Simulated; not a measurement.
# ScPd2In, a composed functional: a self-consistent calculation at fixed positions

Program: an electronic-structure code (development build), plane waves with its own PAW datasets. The cell is a known structure type with other elements put in, at an estimated volume. It was generated, and needn't be a real material.

## Input

Lengths are in Å, energies in eV and positions fractional. Keys for the starting density, mixing and convergence are left out.

```yaml
crystal:
  lattice:
    - [0.0, 3.187867, 3.187867]
    - [3.187867, 0.0, 3.187867]
    - [3.187867, 3.187867, 0.0]
  atoms:
    - { symbol: Sc, position: [0.5, 0.5, 0.5] }
    - { symbol: Pd, position: [0.25, 0.25, 0.25] }
    - { symbol: Pd, position: [0.75, 0.75, 0.75] }
    - { symbol: In, position: [0.0, 0.0, 0.0] }
kpoints:
  mp_grid: { grid: [5, 5, 5], shift: [0.0, 0.0, 0.0] }
magnetization:
  spin_polarized: false
scf:
  occupations: { method: fermi_dirac }
  lower_state_search: "off"
hamiltonian:
  pseudopotentials: { kind: paw }
  xc: { exchange: { b88: 0.35, pbe: 0.65 }, correlation: pbe }
basis:
  ecutwfc: 420
```

## Result

- Free energy: -21703.3743 eV per cell, -5425.8436 eV per atom (its zero depends on the PAW datasets)
- Energy extrapolated to zero smearing: -21703.3337 eV per cell
- Valence electrons: 60
- k-points at the start of the run: 10
- Spin: not polarised

Electrons near each atom are the smooth valence density's integral over a sphere (radii in Å: Sc 1.40, Pd 1.40, In 1.40). The spheres may overlap, only waves up to 11 Å⁻¹ are summed, and the values aren't ionic charges.

| Atom | Electrons |
|---|---|
| Sc 1 | 9.74 |
| Pd 2 | 17.47 |
| Pd 3 | 17.47 |
| In 4 | 11.75 |

Long-wave Fourier components of the smooth valence density, as its integral over the cell times exp(-iG·r), in electrons:

| h k l | d, Å | Re | Im |
|---|---|---|---|
| 1 1 1 | 3.681 | 1.48 | 0.00 |
| 0 0 1 | 3.681 | 1.48 | 0.00 |
| 0 1 0 | 3.681 | 1.48 | 0.00 |
| 1 0 0 | 3.681 | 1.48 | 0.00 |
| 0 1 1 | 3.188 | -9.83 | 0.00 |
| 1 0 1 | 3.188 | -9.83 | 0.00 |
| 1 1 0 | 3.188 | -9.83 | 0.00 |
| 1 1 2 | 2.254 | 27.7 | 0.00 |
| 1 2 1 | 2.254 | 27.7 | 0.00 |
| 1 -1 0 | 2.254 | 27.7 | 0.00 |
| 2 1 1 | 2.254 | 27.7 | 0.00 |
| 0 1 -1 | 2.254 | 27.7 | 0.00 |
| 1 0 -1 | 2.254 | 27.7 | 0.00 |
| 0 1 2 | 1.922 | 0.62 | 0.00 |

This state isn't known to be the ground state.
